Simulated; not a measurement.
# O2NaKF2Ca2, a composed functional: a self-consistent calculation at fixed positions

Program: an electronic-structure code (development build), plane waves with its own PAW datasets. The cell is a crystal's, with a point defect. It was generated, and needn't be a real material.

## Input

Lengths are in Å, energies in eV and positions fractional. Keys for the starting density, mixing and convergence are left out.

```yaml
crystal:
  lattice:
    - [2.788363, 2.558845, -0.02464]
    - [2.695243, -2.465726, 0.081394]
    - [-0.143896, 0.268844, -13.800175]
  atoms:
    - { symbol: O, position: [0.242956, 0.264515, 0.997384] }
    - { symbol: O, position: [0.69159, 0.765414, 0.018264] }
    - { symbol: Na, position: [0.26835, 0.767159, 0.911043] }
    - { symbol: K, position: [0.75347, 0.265076, 0.09714] }
    - { symbol: F, position: [0.2723, 0.272959, 0.502386] }
    - { symbol: F, position: [0.765612, 0.749441, 0.501756] }
    - { symbol: Ca, position: [0.235478, 0.737672, 0.600234] }
    - { symbol: Ca, position: [0.712938, 0.225214, 0.404211] }
kpoints:
  mp_grid: { grid: [3, 3, 1], shift: [0, 0, 0] }
magnetization:
  spin_polarized: false
scf:
  occupations: { method: fermi_dirac }
hamiltonian:
  pseudopotentials: { kind: paw }
  xc: { exchange: pbesol, correlation: pbesol, exx: { coeff: 0.18 } }
total_charge: -1
basis:
  ecutwfc: 420
```

## Result

The hybrid ran on the mesh above. Its free energy and density were then corrected to a 5×5×2 mesh, by adding the change that a PBEsol run showed between the two meshes.

- Free energy: -9321.4093 eV per cell, -1165.1762 eV per atom (its zero depends on the PAW datasets)
- Valence electrons: 65
- k-points at the start of the run: 5
- Spin: not polarised

Electrons near each atom are the smooth valence density's integral over a sphere (radii in Å: O 0.95, Na 1.40, K 1.40, F 0.96, Ca 1.40). The spheres may overlap, only waves up to 11 Å⁻¹ are summed, and the values aren't ionic charges.

| Atom | Electrons |
|---|---|
| O 1 | 5.44 |
| O 2 | 5.47 |
| Na 3 | 8.55 |
| K 4 | 8.30 |
| F 5 | 6.80 |
| F 6 | 6.78 |
| Ca 7 | 8.54 |
| Ca 8 | 8.55 |

Long-wave Fourier components of the smooth valence density, as its integral over the cell times exp(-iG·r), in electrons:

| h k l | d, Å | Re | Im |
|---|---|---|---|
| 0 0 1 | 13.789 | -2.93 | -0.50 |
| 0 0 2 | 6.894 | 37.0 | -1.60 |
| 0 0 3 | 4.596 | -0.37 | -0.23 |
| 1 0 0 | 3.770 | -3.49 | -1.54 |
| 1 0 1 | 3.651 | 13.8 | -0.65 |
| 0 1 0 | 3.636 | -0.19 | 1.28 |
| 1 0 -1 | 3.622 | -16.1 | -2.40 |
| 0 1 -1 | 3.555 | 14.2 | 1.34 |
| 0 1 1 | 3.478 | -12.6 | 1.00 |
| 0 0 4 | 3.447 | 2.57 | 0.09 |
| 1 0 2 | 3.330 | -0.87 | -3.55 |
| 1 0 -2 | 3.286 | -3.84 | 0.91 |
| 0 1 -2 | 3.277 | -1.43 | -1.53 |
| 0 1 2 | 3.159 | 0.44 | 3.18 |

This state isn't known to be the ground state.
